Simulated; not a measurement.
# Yb2Si2O7, a composed functional: a self-consistent calculation at fixed positions

Program: an electronic-structure code (development build), plane waves with its own PAW datasets. The cell is a slab in vacuum. It was generated, and needn't be a real material.

## Input

Lengths are in Å, energies in eV and positions fractional. Keys for the starting density, mixing and convergence are left out.

```yaml
crystal:
  lattice:
    - [5.568746, 0.0, 0.0]
    - [-1.604477, -5.383898, 0.0]
    - [0.0, 0.0, 20.60739385]
  atoms:
    - { symbol: Yb, position: [0.832197, 0.417616, 0.58302978] }
    - { symbol: Yb, position: [0.439456, 0.790205, 0.58752669] }
    - { symbol: Si, position: [0.296398, 0.266897, 0.49588429] }
    - { symbol: Si, position: [0.841818, 0.827243, 0.44929064] }
    - { symbol: O, position: [0.065509, 0.033934, 0.47390006] }
    - { symbol: O, position: [0.409493, 0.410102, 0.42508625] }
    - { symbol: O, position: [0.712816, 0.690157, 0.5249921] }
    - { symbol: O, position: [0.199469, 0.475737, 0.53077554] }
    - { symbol: O, position: [0.638554, 0.928418, 0.41502628] }
    - { symbol: O, position: [0.9318, 0.647299, 0.41247331] }
    - { symbol: O, position: [0.518362, 0.16308, 0.53219088] }
kpoints:
  mp_grid: { grid: [4, 4, 1], shift: [0.0, 0.5, 0.0] }
magnetization:
  spin_polarized: false
scf:
  occupations: { method: fermi_dirac }
  lower_state_search: "off"
hamiltonian:
  pseudopotentials: { kind: paw }
  xc: { exchange: { slater: 0.68, rpbe: 0.32 }, correlation: pbe }
efield:
  axis: 3
  dipole_correction: true
  amplitude: 0.011
basis:
  ecutwfc: 420
```

## Result

- Free energy: -32264.5322 eV per cell, -2933.1393 eV per atom (its zero depends on the PAW datasets)
- Energy extrapolated to zero smearing: -32264.2368 eV per cell
- Valence electrons: 98
- k-points at the start of the run: 8
- Spin: not polarised

Electrons near each atom are the smooth valence density's integral over a sphere (radii in Å: Yb 1.40, Si 1.40, O 0.95). The spheres may overlap, only waves up to 11 Å⁻¹ are summed, and the values aren't ionic charges.

| Atom | Electrons |
|---|---|
| Yb 1 | 22.19 |
| Yb 2 | 22.15 |
| Si 3 | 6.91 |
| Si 4 | 8.25 |
| O 5 | 5.99 |
| O 6 | 5.44 |
| O 7 | 5.70 |
| O 8 | 5.81 |
| O 9 | 5.55 |
| O 10 | 5.67 |
| O 11 | 5.74 |

Long-wave Fourier components of the smooth valence density, as its integral over the cell times exp(-iG·r), in electrons:

| h k l | d, Å | Re | Im |
|---|---|---|---|
| 0 0 1 | 20.607 | -87.3 | 16.1 |
| 0 0 2 | 10.304 | 59.2 | -27.0 |
| 0 0 3 | 6.869 | -23.0 | 30.0 |
| 0 1 0 | 5.384 | -14.3 | 11.8 |
| 1 0 0 | 5.337 | -11.5 | 12.1 |
| 0 1 1 | 5.209 | 9.89 | -16.4 |
| 0 1 -1 | 5.209 | 14.7 | -2.61 |
| 1 0 1 | 5.166 | 7.13 | -15.9 |
| 1 0 -1 | 5.166 | 12.5 | -4.37 |
| 0 0 4 | 5.152 | -10.3 | -25.5 |
| 0 1 2 | 4.772 | -3.13 | 15.4 |
| 0 1 -2 | 4.772 | -10.9 | -8.72 |
| 1 0 2 | 4.739 | -0.35 | 14.7 |
| 1 0 -2 | 4.739 | -9.97 | -4.91 |

This state isn't known to be the ground state.
